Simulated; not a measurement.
# SeCs2Cl6, r2SCAN: a self-consistent calculation at fixed positions

Program: an electronic-structure code (development build), plane waves with its own PAW datasets. The cell matches entry 1010187 of the Crystallography Open Database, at 1.009 times its volume per atom.

## Input

Lengths are in Å, energies in eV and positions fractional. Keys for the starting density, mixing and convergence are left out.

```yaml
crystal:
  lattice:
    - [0.0, 5.145986, 5.145986]
    - [5.145986, 0.0, 5.145986]
    - [5.145986, 5.145986, 0.0]
  atoms:
    - { symbol: Se, position: [0.0, 0.0, 0.0] }
    - { symbol: Cs, position: [0.25, 0.25, 0.25] }
    - { symbol: Cs, position: [0.75, 0.75, 0.75] }
    - { symbol: Cl, position: [0.765, 0.235, 0.235] }
    - { symbol: Cl, position: [0.235, 0.765, 0.235] }
    - { symbol: Cl, position: [0.235, 0.765, 0.765] }
    - { symbol: Cl, position: [0.765, 0.235, 0.765] }
    - { symbol: Cl, position: [0.235, 0.235, 0.765] }
    - { symbol: Cl, position: [0.765, 0.765, 0.235] }
kpoints:
  mp_grid: { grid: [3, 3, 3], shift: [0.0, 0.0, 0.0] }
magnetization:
  spin_polarized: false
scf:
  occupations: { method: fermi_dirac }
  lower_state_search: "off"
hamiltonian:
  pseudopotentials: { kind: paw }
  xc: r2scan
basis:
  ecutwfc: 500
```

## Result

- Free energy: -23363.3557 eV per cell, -2595.9284 eV per atom (its zero depends on the PAW datasets)
- Energy extrapolated to zero smearing: -23363.3557 eV per cell
- Valence electrons: 76
- k-points at the start of the run: 4
- Spin: not polarised

Electrons near each atom are the smooth valence density's integral over a sphere (radii in Å: Se 1.40, Cs 1.40, Cl 1.28). The spheres may overlap, only waves up to 11 Å⁻¹ are summed, and the values aren't ionic charges.

| Atom | Electrons |
|---|---|
| Se 1 | 14.81 |
| Cs 2 | 6.67 |
| Cs 3 | 6.67 |
| Cl 4 | 6.19 |
| Cl 5 | 6.19 |
| Cl 6 | 6.19 |
| Cl 7 | 6.19 |
| Cl 8 | 6.19 |
| Cl 9 | 6.19 |

Long-wave Fourier components of the smooth valence density, as its integral over the cell times exp(-iG·r), in electrons:

| h k l | d, Å | Re | Im |
|---|---|---|---|
| 0 0 1 | 5.942 | 17.3 | 0.00 |
| 0 1 0 | 5.942 | 17.3 | 0.00 |
| 1 0 0 | 5.942 | 17.3 | 0.00 |
| 1 1 1 | 5.942 | 17.3 | 0.00 |
| 0 1 1 | 5.146 | 12.9 | 0.00 |
| 1 0 1 | 5.146 | 12.9 | 0.00 |
| 1 1 0 | 5.146 | 12.9 | 0.00 |
| 0 1 -1 | 3.639 | 11.5 | 0.00 |
| 1 0 -1 | 3.639 | 11.5 | 0.00 |
| 1 1 2 | 3.639 | 11.5 | 0.00 |
| 1 2 1 | 3.639 | 11.5 | 0.00 |
| 1 -1 0 | 3.639 | 11.5 | 0.00 |
| 2 1 1 | 3.639 | 11.5 | 0.00 |
| 0 1 2 | 3.103 | 10.1 | 0.00 |

This state isn't known to be the ground state.
